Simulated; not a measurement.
# VRh2Sn, PBE: a self-consistent calculation at fixed positions

Program: an electronic-structure code (development build), plane waves with its own PAW datasets. The cell is strained, with displaced atoms. It was generated, and needn't be a real material.

## Input

Lengths are in Å, energies in eV and positions fractional. Keys for the starting density, mixing and convergence are left out.

```yaml
crystal:
  lattice:
    - [0.000636, 3.037362, 3.046401]
    - [3.030533, 0.002863, 3.044174]
    - [3.023102, 3.027704, 0.010294]
  atoms:
    - { symbol: V, position: [0.503245, 0.516355, 0.539178] }
    - { symbol: Rh, position: [0.281732, 0.214628, 0.248162] }
    - { symbol: Rh, position: [0.823074, 0.776152, 0.741608] }
    - { symbol: Sn, position: [0.966146, 0.966962, 0.070976] }
kpoints:
  mp_grid: { grid: [5, 5, 5], shift: [0.5, 0.0, 0.5] }
magnetization:
  spin_polarized: false
scf:
  occupations: { method: fermi_dirac }
  lower_state_search: "off"
hamiltonian:
  pseudopotentials: { kind: paw }
  xc: pbe
basis:
  ecutwfc: 420
```

## Result

- Free energy: -21741.7717 eV per cell, -5435.4429 eV per atom (its zero depends on the PAW datasets)
- Energy extrapolated to zero smearing: -21741.6945 eV per cell
- Valence electrons: 61
- k-points at the start of the run: 63
- Spin: not polarised

Electrons near each atom are the smooth valence density's integral over a sphere (radii in Å: V 1.40, Rh 1.40, Sn 1.40). The spheres may overlap, only waves up to 11 Å⁻¹ are summed, and the values aren't ionic charges.

| Atom | Electrons |
|---|---|
| V 1 | 12.56 |
| Rh 2 | 16.76 |
| Rh 3 | 16.84 |
| Sn 4 | 13.01 |

Long-wave Fourier components of the smooth valence density, as its integral over the cell times exp(-iG·r), in electrons:

| h k l | d, Å | Re | Im |
|---|---|---|---|
| 1 1 1 | 3.507 | -6.38 | 5.03 |
| 1 0 0 | 3.506 | 2.73 | 1.13 |
| 0 1 0 | 3.503 | 4.49 | 2.99 |
| 0 0 1 | 3.491 | -1.15 | -1.73 |
| 1 1 0 | 3.040 | -3.79 | 8.50 |
| 1 0 1 | 3.031 | -4.50 | 2.21 |
| 0 1 1 | 3.026 | -5.43 | -6.18 |
| 2 1 1 | 2.151 | 22.4 | -8.88 |
| 1 2 1 | 2.148 | 23.7 | -4.86 |
| 1 -1 0 | 2.144 | 25.6 | -4.65 |
| 0 1 -1 | 2.142 | 25.0 | 4.28 |
| 1 0 -1 | 2.142 | 24.1 | -0.34 |
| 1 1 2 | 2.139 | 23.8 | -9.43 |
| 2 2 1 | 1.835 | 5.44 | 0.51 |

This state isn't known to be the ground state.
